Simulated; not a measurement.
# Cs2Te2Ag2Cl2, r2SCAN: a self-consistent calculation at fixed positions

Program: an electronic-structure code (development build), plane waves with its own PAW datasets. The cell is a known structure type with other elements put in, then strained and with its atoms displaced. It was generated, and needn't be a real material.

## Input

Lengths are in Å, energies in eV and positions fractional. Keys for the starting density, mixing and convergence are left out.

```yaml
crystal:
  lattice:
    - [4.793512, 0.077879, -0.011481]
    - [2.270525, -7.869976, -0.049651]
    - [0.018153, -0.042832, -7.659187]
  atoms:
    - { symbol: Cs, position: [0.363357, 0.195711, 0.246363] }
    - { symbol: Cs, position: [0.615181, 0.819785, 0.692115] }
    - { symbol: Te, position: [0.321635, 0.39726, 0.714371] }
    - { symbol: Te, position: [0.666758, 0.619478, 0.244042] }
    - { symbol: Ag, position: [0.789536, 0.239675, 0.753035] }
    - { symbol: Ag, position: [0.112884, 0.772102, 0.25072] }
    - { symbol: Cl, position: [0.955245, 0.017405, 0.485058] }
    - { symbol: Cl, position: [0.058792, 0.001711, 0.983605] }
kpoints:
  mp_grid: { grid: [4, 3, 3], shift: [0.5, 0.0, 0.0] }
magnetization:
  spin_polarized: false
scf:
  occupations: { method: fermi_dirac }
  lower_state_search: "off"
hamiltonian:
  pseudopotentials: { kind: paw }
  xc: r2scan
basis:
  ecutwfc: 500
```

## Result

- Free energy: -42742.5010 eV per cell, -5342.8126 eV per atom (its zero depends on the PAW datasets)
- Energy extrapolated to zero smearing: -42742.3768 eV per cell
- Valence electrons: 102
- k-points at the start of the run: 18
- Spin: not polarised

Electrons near each atom are the smooth valence density's integral over a sphere (radii in Å: Cs 1.40, Te 1.40, Ag 1.40, Cl 1.28). The spheres may overlap, only waves up to 11 Å⁻¹ are summed, and the values aren't ionic charges.

| Atom | Electrons |
|---|---|
| Cs 1 | 6.69 |
| Cs 2 | 6.70 |
| Te 3 | 14.19 |
| Te 4 | 14.07 |
| Ag 5 | 18.16 |
| Ag 6 | 18.00 |
| Cl 7 | 6.26 |
| Cl 8 | 6.21 |

Long-wave Fourier components of the smooth valence density, as its integral over the cell times exp(-iG·r), in electrons:

| h k l | d, Å | Re | Im |
|---|---|---|---|
| 0 1 0 | 7.905 | -0.43 | 0.03 |
| 0 0 1 | 7.659 | -4.87 | -0.80 |
| 0 1 1 | 5.532 | 40.0 | -1.23 |
| 0 1 -1 | 5.470 | -37.6 | 1.61 |
| 1 0 0 | 4.627 | 6.54 | 3.63 |
| 1 1 0 | 4.545 | 22.2 | 6.37 |
| 1 0 1 | 3.963 | -8.08 | -8.22 |
| 1 0 -1 | 3.958 | 11.9 | 5.75 |
| 0 2 0 | 3.953 | -21.9 | 1.22 |
| 1 1 1 | 3.922 | -4.32 | -0.69 |
| 1 1 -1 | 3.895 | 7.80 | -9.05 |
| 0 0 2 | 3.829 | -49.0 | -6.31 |
| 1 -1 0 | 3.604 | 10.1 | -5.36 |
| 0 2 1 | 3.529 | -20.4 | -0.52 |

This state isn't known to be the ground state.
